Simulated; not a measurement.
# La3Ge2Mg2O12, a composed functional: a self-consistent calculation at fixed positions

Program: an electronic-structure code (development build), plane waves with its own PAW datasets. The cell is a crystal's, with a point defect. It was generated, and needn't be a real material.

## Input

Lengths are in Å, energies in eV and positions fractional. Keys for the starting density, mixing and convergence are left out.

```yaml
crystal:
  lattice:
    - [2.901877, 1.494147, 4.543052]
    - [-2.837281, 1.648684, 4.447633]
    - [-2.569616, -7.890829, 4.487395]
  atoms:
    - { symbol: La, position: [0.136357, 0.761425, 0.358473] }
    - { symbol: La, position: [0.609197, 0.748987, 0.8729] }
    - { symbol: Ge, position: [0.7529, 0.514281, 0.253845] }
    - { symbol: Ge, position: [0.257919, 0.468385, 0.763328] }
    - { symbol: Mg, position: [0.008024, 0.992937, 0.99899] }
    - { symbol: Mg, position: [0.4769, 0.040831, 0.495771] }
    - { symbol: O, position: [0.078124, 0.240964, 0.395526] }
    - { symbol: O, position: [0.597405, 0.252227, 0.904832] }
    - { symbol: O, position: [0.926677, 0.697524, 0.12425] }
    - { symbol: O, position: [0.398995, 0.691674, 0.624296] }
    - { symbol: O, position: [0.593981, 0.805664, 0.33436] }
    - { symbol: O, position: [0.10055, 0.782719, 0.850341] }
    - { symbol: O, position: [0.557121, 0.332125, 0.374332] }
    - { symbol: O, position: [0.098617, 0.343229, 0.85094] }
    - { symbol: O, position: [0.874001, 0.233282, 0.162631] }
    - { symbol: O, position: [0.371927, 0.217457, 0.649469] }
    - { symbol: O, position: [0.400435, 0.752371, 0.073129] }
    - { symbol: O, position: [0.954837, 0.682378, 0.603987] }
    - { symbol: La, position: [0.381151, 0.214139, 0.151989] }
kpoints:
  mp_grid: { grid: [4, 4, 2], shift: [0.5, 0.0, 0.0] }
magnetization:
  spin_polarized: false
scf:
  occupations: { method: fermi_dirac }
  lower_state_search: "off"
hamiltonian:
  pseudopotentials: { kind: paw }
  xc: { exchange: r2scan, correlation: pbe }
basis:
  ecutwfc: 500
```

## Result

- Free energy: -38085.0153 eV per cell, -2004.4745 eV per atom (its zero depends on the PAW datasets)
- Energy extrapolated to zero smearing: -38084.8272 eV per cell
- Valence electrons: 153
- k-points at the start of the run: 16
- Spin: not polarised

Electrons near each atom are the smooth valence density's integral over a sphere (radii in Å: La 1.40, Ge 1.40, Mg 1.40, O 0.95). The spheres may overlap, only waves up to 11 Å⁻¹ are summed, and the values aren't ionic charges.

| Atom | Electrons |
|---|---|
| La 1 | 8.12 |
| La 2 | 8.10 |
| Ge 3 | 14.28 |
| Ge 4 | 15.72 |
| Mg 5 | 9.78 |
| Mg 6 | 9.74 |
| O 7 | 5.68 |
| O 8 | 5.70 |
| O 9 | 5.77 |
| O 10 | 5.54 |
| O 11 | 5.85 |
| O 12 | 5.63 |
| O 13 | 5.76 |
| O 14 | 6.06 |
| O 15 | 5.78 |
| O 16 | 5.67 |
| O 17 | 5.77 |
| O 18 | 5.52 |
| La 19 | 8.17 |

Long-wave Fourier components of the smooth valence density, as its integral over the cell times exp(-iG·r), in electrons:

| h k l | d, Å | Re | Im |
|---|---|---|---|
| 0 0 1 | 9.005 | 7.14 | -7.87 |
| 1 0 0 | 4.908 | -5.35 | -10.7 |
| 0 1 1 | 4.762 | -1.18 | -2.79 |
| 1 1 0 | 4.684 | -7.61 | 4.91 |
| 0 1 0 | 4.667 | -11.0 | 3.85 |
| 1 0 -1 | 4.555 | -12.3 | 7.29 |
| 0 0 2 | 4.503 | -11.6 | 10.2 |
| 1 1 1 | 4.500 | -10.1 | -6.29 |
| 1 0 1 | 4.101 | 39.0 | 3.13 |
| 1 1 -1 | 3.880 | 38.7 | 2.65 |
| 0 1 2 | 3.865 | 36.6 | 1.39 |
| 0 1 -1 | 3.716 | 2.72 | 5.47 |
| 1 1 2 | 3.584 | 8.41 | 4.84 |
| 1 0 -2 | 3.545 | 0.81 | -1.45 |

This state isn't known to be the ground state.
